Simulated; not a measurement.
# Se6Yb2Nd2, a composed functional: a self-consistent calculation at fixed positions

Program: an electronic-structure code (development build), plane waves with its own PAW datasets. The cell is disordered. It was generated, and needn't be a real material.

## Input

Lengths are in Å, energies in eV and positions fractional. Keys for the starting density, mixing and convergence are left out.

```yaml
crystal:
  lattice:
    - [6.562931, -0.232027, 1.089806]
    - [-0.39848, 7.548352, 0.651797]
    - [0.698523, 1.581522, 5.794567]
  atoms:
    - { symbol: Se, position: [0.297874, 0.808786, 0.807448] }
    - { symbol: Se, position: [0.242783, 0.333439, 0.99231] }
    - { symbol: Yb, position: [0.583636, 0.601364, 0.549527] }
    - { symbol: Yb, position: [0.062383, 0.057957, 0.514666] }
    - { symbol: Se, position: [0.018237, 0.010384, 0.050868] }
    - { symbol: Se, position: [0.610885, 0.088003, 0.573526] }
    - { symbol: Se, position: [0.677878, 0.475862, 0.039303] }
    - { symbol: Se, position: [0.922806, 0.310738, 0.794165] }
    - { symbol: Nd, position: [0.537681, 0.033827, 0.118476] }
    - { symbol: Nd, position: [0.128996, 0.645024, 0.362892] }
kpoints:
  mp_grid: { grid: [3, 3, 4], shift: [0.0, 0.5, 0.0] }
magnetization:
  spin_polarized: false
scf:
  occupations: { method: fermi_dirac }
  lower_state_search: "off"
hamiltonian:
  pseudopotentials: { kind: paw }
  xc:
    exchange: { pbe: { weight: 1.0, kappa: 0.543, mu: 0.1666 } }
    correlation: pbesol
basis:
  ecutwfc: 420
```

## Result

- Free energy: -74689.7183 eV per cell, -7468.9718 eV per atom (its zero depends on the PAW datasets)
- Energy extrapolated to zero smearing: -74688.9965 eV per cell
- Valence electrons: 172
- k-points at the start of the run: 19
- Spin: not polarised

Electrons near each atom are the smooth valence density's integral over a sphere (radii in Å: Se 1.40, Yb 1.40, Nd 1.40). The spheres may overlap, only waves up to 11 Å⁻¹ are summed, and the values aren't ionic charges.

| Atom | Electrons |
|---|---|
| Se 1 | 14.99 |
| Se 2 | 14.97 |
| Yb 3 | 21.98 |
| Yb 4 | 22.04 |
| Se 5 | 15.09 |
| Se 6 | 14.97 |
| Se 7 | 14.86 |
| Se 8 | 15.15 |
| Nd 9 | 11.55 |
| Nd 10 | 11.56 |

Long-wave Fourier components of the smooth valence density, as its integral over the cell times exp(-iG·r), in electrons:

| h k l | d, Å | Re | Im |
|---|---|---|---|
| 0 1 0 | 7.032 | 12.3 | -11.6 |
| 1 0 0 | 6.324 | 4.11 | -3.85 |
| 0 0 1 | 5.424 | -2.40 | 18.6 |
| 0 1 1 | 5.356 | -4.08 | -20.6 |
| 1 -1 0 | 5.179 | 11.8 | 4.42 |
| 1 0 1 | 4.924 | 4.16 | -11.3 |
| 1 1 1 | 4.470 | 14.5 | 14.2 |
| 1 1 0 | 4.337 | 31.2 | -33.8 |
| 1 -1 -1 | 3.788 | 5.52 | 5.17 |
| 1 -1 1 | 3.704 | -18.8 | -17.0 |
| 0 1 -1 | 3.687 | -13.1 | -14.2 |
| 0 2 1 | 3.624 | -18.3 | 36.7 |
| 1 0 -1 | 3.610 | 6.23 | -7.05 |
| 0 2 0 | 3.516 | 28.8 | -21.8 |

This state isn't known to be the ground state.
